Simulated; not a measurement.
# ErNdCl2O4H4, PBE: a self-consistent calculation at fixed positions

Program: an electronic-structure code (development build), plane waves with its own PAW datasets. The cell is a crystal's, with a point defect. It was generated, and needn't be a real material.

## Input

Lengths are in Å, energies in eV and positions fractional. Keys for the starting density, mixing and convergence are left out.

```yaml
crystal:
  lattice:
    - [6.234567, -0.103125, -0.105987]
    - [-0.064407, 3.924671, 0.079135]
    - [-2.817512, 0.172696, 6.279118]
  atoms:
    - { symbol: Er, position: [0.29847, 0.229079, 0.134136], spin: 3.0 }
    - { symbol: Nd, position: [0.677644, 0.72417, 0.86799], spin: -3.0 }
    - { symbol: Cl, position: [0.257768, 0.765621, 0.439876] }
    - { symbol: Cl, position: [0.761803, 0.2599, 0.552786] }
    - { symbol: O, position: [0.101031, 0.762257, 0.917162] }
    - { symbol: O, position: [0.906232, 0.256115, 0.084005] }
    - { symbol: H, position: [0.118141, 0.753247, 0.776626] }
    - { symbol: H, position: [0.886331, 0.234809, 0.205912] }
    - { symbol: O, position: [0.563529, 0.770241, 0.171691] }
    - { symbol: O, position: [0.423794, 0.246107, 0.833442] }
    - { symbol: H, position: [0.701275, 0.740538, 0.298134] }
    - { symbol: H, position: [0.285107, 0.244756, 0.69608] }
kpoints:
  mp_grid: { grid: [3, 5, 3], shift: [0.0, 0.0, 0.5] }
magnetization:
  spin_polarized: true
scf:
  occupations: { method: fermi_dirac }
hamiltonian:
  pseudopotentials: { kind: paw }
  xc: pbe
total_charge: 1
basis:
  ecutwfc: 420
```

## Result

- Free energy: -23929.8734 eV per cell, -1994.1561 eV per atom (its zero depends on the PAW datasets)
- Energy extrapolated to zero smearing: -23929.7501 eV per cell
- Valence electrons: 77
- k-points at the start of the run: 23
- Spin: collinear
- Total spin moment of the cell: about 0.8 μB

Electrons near each atom are the smooth valence density's integral over a sphere (radii in Å: Er 1.40, Nd 1.40, Cl 1.28, O 0.95, H 0.66). The spheres may overlap, only waves up to 11 Å⁻¹ are summed, and the values aren't ionic charges. The spin moments are the program's own, from other spheres that don't overlap.

| Atom | Electrons | Spin moment, μB |
|---|---|---|
| Er 1 | 19.61 | 2.92 |
| Nd 2 | 11.25 | -2.61 |
| Cl 3 | 6.16 | 0.07 |
| Cl 4 | 6.10 | 0.11 |
| O 5 | 5.75 | 0.04 |
| O 6 | 5.89 | 0.03 |
| H 7 | 0.91 | 0.00 |
| H 8 | 1.24 | 0.00 |
| O 9 | 5.82 | 0.04 |
| O 10 | 5.80 | 0.04 |
| H 11 | 1.14 | 0.00 |
| H 12 | 1.03 | 0.00 |

Long-wave Fourier components of the smooth valence density, as its integral over the cell times exp(-iG·r), in electrons:

| h k l | d, Å | Re | Im |
|---|---|---|---|
| 0 0 1 | 6.227 | 24.3 | -6.54 |
| 1 0 0 | 5.644 | -10.4 | -8.99 |
| 1 0 -1 | 5.501 | 10.9 | -7.14 |
| 0 1 0 | 3.921 | 2.02 | -8.09 |
| 1 0 1 | 3.507 | -13.5 | -4.31 |
| 1 0 -2 | 3.404 | 16.9 | 0.55 |
| 0 1 1 | 3.379 | -9.42 | -8.12 |
| 1 -1 -1 | 3.268 | 11.2 | 1.45 |
| 0 1 -1 | 3.260 | 11.0 | -2.65 |
| 1 -1 0 | 3.240 | 11.0 | -4.25 |
| 1 1 0 | 3.200 | -12.2 | -3.05 |
| 1 1 -1 | 3.123 | -10.2 | -7.20 |
| 2 0 -1 | 3.115 | -6.87 | -3.89 |
| 0 0 2 | 3.113 | 1.37 | -7.62 |

This state isn't known to be the ground state. An open f shell has many self-consistent states, and a run often ends in a higher one.
